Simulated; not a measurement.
# V2F2Cl2, r2SCAN +U with spin-orbit coupling: a self-consistent calculation at fixed positions

Program: an electronic-structure code (development build), plane waves with its own PAW datasets. The cell is a known structure type with other elements put in, then strained and with its atoms displaced. It was generated, and needn't be a real material.

## Input

Lengths are in Å, energies in eV and positions fractional. Keys for the starting density, mixing and convergence are left out.

```yaml
crystal:
  lattice:
    - [3.649709, -0.000216, 0.088571]
    - [-0.000193, 3.248566, -0.072302]
    - [0.197672, -0.18022, 8.232145]
  atoms:
    - { symbol: V, position: [0.240177, 0.302945, 0.113785], spin: 2, spin_axis: [0.024, -0.02188, 0.99947] }
    - { symbol: V, position: [0.78447, 0.789489, 0.896979], spin: -2, spin_axis: [0.024, -0.02188, 0.99947] }
    - { symbol: F, position: [0.276228, 0.751069, 0.959884] }
    - { symbol: F, position: [0.747718, 0.225752, 0.024163] }
    - { symbol: Cl, position: [0.245152, 0.770252, 0.310421] }
    - { symbol: Cl, position: [0.687795, 0.278914, 0.678633] }
kpoints:
  mp_grid: { grid: [5, 6, 3], shift: [0.0, 0.0, 0.5] }
magnetization:
  noncollinear: true
  spin_orbit: true
scf:
  occupations: { method: fermi_dirac }
hamiltonian:
  pseudopotentials: { kind: paw_fr }
  xc: r2scan
  hubbard:
    projectors: all-electron-ortho-atomic
    sites: [{ species: V, l: d, u: 4.42, j: 0.66 }]
basis:
  ecutwfc: 500
```

## Result

- Free energy: -9620.4554 eV per cell, -1603.4092 eV per atom (its zero depends on the PAW datasets)
- Energy extrapolated to zero smearing: -9620.4554 eV per cell
- Valence electrons: 54
- k-points at the start of the run: 90
- Spin: spinor wavefunctions
- Total spin moment of the cell: about (0.0, 0.0, 0.0) μB

Electrons near each atom are the smooth valence density's integral over a sphere (radii in Å: V 1.40, F 0.96, Cl 1.28). The spheres may overlap, only waves up to 11 Å⁻¹ are summed, and the values aren't ionic charges. The spin moments are the program's own, under a smooth weight round each atom that overlaps its neighbours', so an atom can show some of a neighbour's spin and they needn't add up to the total.

| Atom | Electrons | Spin moment (x, y, z), μB |
|---|---|---|
| V 1 | 12.75 | 0.06, -0.05, 2.39 |
| V 2 | 13.32 | -0.06, 0.05, -2.40 |
| F 3 | 6.95 | 0.00, 0.00, -0.16 |
| F 4 | 7.00 | 0.00, 0.00, -0.11 |
| Cl 5 | 6.39 | 0.00, 0.00, 0.13 |
| Cl 6 | 6.29 | 0.00, 0.00, -0.05 |

Eigenvalues of the Hubbard occupation matrices (spin and orbital together):

- V 1 3d: 0.04 0.04 0.06 0.09 0.09 0.15 0.16 0.99 0.99 0.99
- V 2 3d: 0.04 0.04 0.05 0.10 0.11 0.15 0.15 0.99 0.99 0.99

Long-wave Fourier components of the smooth valence density, as its integral over the cell times exp(-iG·r), in electrons:

| h k l | d, Å | Re | Im |
|---|---|---|---|
| 0 0 1 | 8.219 | 26.6 | -0.07 |
| 0 0 2 | 4.109 | 8.52 | 0.35 |
| 1 0 0 | 3.647 | -0.01 | -0.46 |
| 1 0 1 | 3.394 | -14.7 | -0.69 |
| 1 0 -1 | 3.275 | 17.3 | 1.17 |
| 0 1 0 | 3.246 | -0.03 | 0.36 |
| 0 1 -1 | 3.066 | 6.33 | -1.21 |
| 0 1 1 | 2.975 | -5.25 | 2.60 |
| 1 0 2 | 2.795 | -6.67 | 3.73 |
| 0 0 3 | 2.740 | 7.06 | 2.64 |
| 1 0 -2 | 2.664 | 7.43 | 0.29 |
| 0 1 -2 | 2.604 | 23.0 | -4.27 |
| 0 1 2 | 2.494 | -20.1 | 4.77 |
| 1 1 0 | 2.426 | 0.91 | 5.42 |

This state isn't known to be the ground state.
